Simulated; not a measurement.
# Ag4Hg2S4, a composed functional: a self-consistent calculation at fixed positions

Program: an electronic-structure code (development build), plane waves with its own PAW datasets. The cell matches entry 9009717 of the Crystallography Open Database, at 0.974 times its volume per atom.

## Input

Lengths are in Å, energies in eV and positions fractional. Keys for the starting density, mixing and convergence are left out.

```yaml
crystal:
  lattice:
    - [4.003591, 0.0, 0.0]
    - [0.0, 7.934036, 0.0]
    - [-1.920156, 0.0, 6.233833]
  atoms:
    - { symbol: Ag, position: [0.6297, 0.1511, 0.4081] }
    - { symbol: Ag, position: [0.3703, 0.6511, 0.0919] }
    - { symbol: Ag, position: [0.3703, 0.8489, 0.5919] }
    - { symbol: Ag, position: [0.6297, 0.3489, 0.9081] }
    - { symbol: Hg, position: [0.0, 0.0, 0.0] }
    - { symbol: Hg, position: [0.0, 0.5, 0.5] }
    - { symbol: S, position: [0.2014, 0.3705, 0.2338] }
    - { symbol: S, position: [0.7986, 0.8705, 0.2662] }
    - { symbol: S, position: [0.7986, 0.6295, 0.7662] }
    - { symbol: S, position: [0.2014, 0.1295, 0.7338] }
kpoints:
  mp_grid: { grid: [3, 2, 2], shift: [0, 0, 0] }
magnetization:
  spin_polarized: false
scf:
  occupations: { method: gaussian, width: 0.2509 }
hamiltonian:
  pseudopotentials: { kind: paw }
  xc: { exchange: pbe, correlation: pbe, exx: { coeff: 0.155 } }
total_charge: -2
basis:
  ecutwfc: 420
```

## Result

The hybrid ran on the mesh above. Its free energy and density were then corrected to a 5×3×3 mesh, by adding the change that a PBE run showed between the two meshes.

- Free energy: -61580.0594 eV per cell, -6158.0059 eV per atom (its zero depends on the PAW datasets)
- Valence electrons: 142
- k-points at the start of the run: 8
- Spin: not polarised

Electrons near each atom are the smooth valence density's integral over a sphere (radii in Å: Ag 1.40, Hg 1.40, S 1.32). The spheres may overlap, only waves up to 11 Å⁻¹ are summed, and the values aren't ionic charges.

| Atom | Electrons |
|---|---|
| Ag 1 | 18.15 |
| Ag 2 | 18.15 |
| Ag 3 | 18.15 |
| Ag 4 | 18.15 |
| Hg 5 | 18.83 |
| Hg 6 | 18.83 |
| S 7 | 5.51 |
| S 8 | 5.51 |
| S 9 | 5.51 |
| S 10 | 5.51 |

Long-wave Fourier components of the smooth valence density, as its integral over the cell times exp(-iG·r), in electrons:

| h k l | d, Å | Re | Im |
|---|---|---|---|
| 0 1 1 | 4.902 | 0.30 | 0.00 |
| 0 1 -1 | 4.902 | 0.30 | 0.00 |
| 0 2 0 | 3.967 | 10.0 | 0.00 |
| 1 0 0 | 3.826 | -6.25 | 0.00 |
| 1 1 0 | 3.446 | 23.7 | 0.00 |
| 1 -1 0 | 3.446 | -23.7 | 0.00 |
| 1 1 -1 | 3.425 | 24.6 | 0.00 |
| 1 -1 -1 | 3.425 | 24.6 | 0.00 |
| 0 2 1 | 3.347 | -15.7 | 0.00 |
| 0 2 -1 | 3.347 | 15.7 | 0.00 |
| 0 0 2 | 3.117 | 35.8 | 0.00 |
| 0 1 2 | 2.901 | 35.3 | 0.00 |
| 0 1 -2 | 2.901 | -35.3 | 0.00 |
| 1 0 -2 | 2.865 | 42.0 | 0.00 |

This state isn't known to be the ground state.
